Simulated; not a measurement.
# ScCo3Si2, r2SCAN: a self-consistent calculation at fixed positions

Program: an electronic-structure code (development build), plane waves with its own PAW datasets. The cell is a known structure type with other elements put in, then strained and with its atoms displaced. It was generated, and needn't be a real material.

## Input

Lengths are in Å, energies in eV and positions fractional. Keys for the starting density, mixing and convergence are left out.

```yaml
crystal:
  lattice:
    - [5.376872, 0.010896, 0.114819]
    - [-2.679, 4.604383, 0.201185]
    - [0.069915, 0.181822, 3.188457]
  atoms:
    - { symbol: Sc, position: [0.011631, 0.016366, 0.001345] }
    - { symbol: Co, position: [0.499847, 0.012479, 0.482322] }
    - { symbol: Co, position: [0.489267, 0.511051, 0.487314] }
    - { symbol: Co, position: [0.002452, 0.500887, 0.47369] }
    - { symbol: Si, position: [0.330738, 0.663208, 0.018979] }
    - { symbol: Si, position: [0.664664, 0.344845, 0.994908] }
kpoints:
  mp_grid: { grid: [4, 4, 6], shift: [0.5, 0.0, 0.0] }
magnetization:
  spin_polarized: false
scf:
  occupations: { method: fermi_dirac }
  lower_state_search: "off"
hamiltonian:
  pseudopotentials: { kind: paw }
  xc: r2scan
basis:
  ecutwfc: 500
```

## Result

- Free energy: -18815.2296 eV per cell, -3135.8716 eV per atom (its zero depends on the PAW datasets)
- Energy extrapolated to zero smearing: -18815.1802 eV per cell
- Valence electrons: 70
- k-points at the start of the run: 48
- Spin: not polarised

Electrons near each atom are the smooth valence density's integral over a sphere (radii in Å: Sc 1.40, Co 1.39, Si 1.40). The spheres may overlap, only waves up to 11 Å⁻¹ are summed, and the values aren't ionic charges.

| Atom | Electrons |
|---|---|
| Sc 1 | 9.36 |
| Co 2 | 17.34 |
| Co 3 | 17.46 |
| Co 4 | 17.40 |
| Si 5 | 4.56 |
| Si 6 | 4.29 |

Long-wave Fourier components of the smooth valence density, as its integral over the cell times exp(-iG·r), in electrons:

| h k l | d, Å | Re | Im |
|---|---|---|---|
| 1 0 0 | 4.637 | -8.88 | -1.91 |
| 1 -1 0 | 4.636 | -8.81 | 1.18 |
| 0 1 0 | 4.588 | -9.12 | -0.85 |
| 0 0 1 | 3.171 | -29.7 | -4.88 |
| 0 1 1 | 2.758 | 16.9 | 1.09 |
| 1 0 1 | 2.740 | 16.8 | 0.88 |
| 2 -1 0 | 2.687 | -4.67 | -1.35 |
| 1 1 0 | 2.658 | -4.95 | 0.18 |
| 1 -2 0 | 2.658 | -4.56 | -3.56 |
| 1 -1 -1 | 2.642 | 16.4 | -3.00 |
| 1 -1 1 | 2.594 | 16.5 | 1.66 |
| 1 0 -1 | 2.510 | 16.3 | 0.27 |
| 0 1 -1 | 2.481 | 15.7 | -2.01 |
| 2 0 0 | 2.319 | 36.6 | 0.41 |

This state isn't known to be the ground state.
